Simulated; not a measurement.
# Zr2Pd6B6, PBE: a self-consistent calculation at fixed positions

Program: an electronic-structure code (development build), plane waves with its own PAW datasets. The cell is a known structure type with other elements put in, at an estimated volume. It was generated, and needn't be a real material.

## Input

Lengths are in Å, energies in eV and positions fractional. Keys for the starting density, mixing and convergence are left out.

```yaml
crystal:
  lattice:
    - [3.506238, 0.0, 0.0]
    - [1.753119, -7.150512, 0.0]
    - [0.0, 0.0, -6.473211]
  atoms:
    - { symbol: Zr, position: [0.01166, 0.97668, 0.75] }
    - { symbol: Zr, position: [0.98834, 0.02332, 0.25] }
    - { symbol: Pd, position: [0.17553, 0.64894, 0.44708] }
    - { symbol: Pd, position: [0.82447, 0.35106, 0.94708] }
    - { symbol: Pd, position: [0.82447, 0.35106, 0.55292] }
    - { symbol: Pd, position: [0.17553, 0.64894, 0.05292] }
    - { symbol: Pd, position: [0.66047, 0.67906, 0.75] }
    - { symbol: Pd, position: [0.33953, 0.32094, 0.25] }
    - { symbol: B, position: [0.42602, 0.14796, 0.96752] }
    - { symbol: B, position: [0.57398, 0.85204, 0.46752] }
    - { symbol: B, position: [0.57398, 0.85204, 0.03248] }
    - { symbol: B, position: [0.42602, 0.14796, 0.53248] }
    - { symbol: B, position: [0.26196, 0.47608, 0.75] }
    - { symbol: B, position: [0.73804, 0.52392, 0.25] }
kpoints:
  mp_grid: { grid: [5, 3, 3], shift: [0.0, 0.5, 0.0] }
magnetization:
  spin_polarized: false
scf:
  occupations: { method: fermi_dirac }
  lower_state_search: "off"
hamiltonian:
  pseudopotentials: { kind: paw }
  xc: pbe
basis:
  ecutwfc: 420
```

## Result

- Free energy: -51141.9669 eV per cell, -3652.9976 eV per atom (its zero depends on the PAW datasets)
- Energy extrapolated to zero smearing: -51141.8829 eV per cell
- Valence electrons: 150
- k-points at the start of the run: 16
- Spin: not polarised

Electrons near each atom are the smooth valence density's integral over a sphere (radii in Å: Zr 1.40, Pd 1.40, B 1.15). The spheres may overlap, only waves up to 11 Å⁻¹ are summed, and the values aren't ionic charges.

| Atom | Electrons |
|---|---|
| Zr 1 | 10.19 |
| Zr 2 | 10.19 |
| Pd 3 | 17.75 |
| Pd 4 | 17.75 |
| Pd 5 | 17.75 |
| Pd 6 | 17.75 |
| Pd 7 | 17.92 |
| Pd 8 | 17.92 |
| B 9 | 2.76 |
| B 10 | 2.76 |
| B 11 | 2.76 |
| B 12 | 2.76 |
| B 13 | 2.77 |
| B 14 | 2.77 |

Long-wave Fourier components of the smooth valence density, as its integral over the cell times exp(-iG·r), in electrons:

| h k l | d, Å | Re | Im |
|---|---|---|---|
| 0 1 0 | 7.151 | -31.7 | 0.00 |
| 0 1 1 | 4.799 | -11.8 | 0.00 |
| 0 1 -1 | 4.799 | 11.8 | 0.00 |
| 0 2 0 | 3.575 | -17.1 | 0.00 |
| 1 0 0 | 3.405 | 16.8 | 0.00 |
| 1 1 0 | 3.405 | 16.8 | 0.00 |
| 0 0 2 | 3.237 | 3.74 | 0.00 |
| 0 2 1 | 3.130 | 0.44 | 0.00 |
| 0 2 -1 | 3.130 | -0.44 | 0.00 |
| 1 0 1 | 3.014 | -29.3 | 0.00 |
| 1 0 -1 | 3.014 | 29.3 | 0.00 |
| 1 1 1 | 3.014 | 29.3 | 0.00 |
| 1 1 -1 | 3.014 | -29.3 | 0.00 |
| 0 1 2 | 2.949 | -17.6 | 0.00 |

This state isn't known to be the ground state.
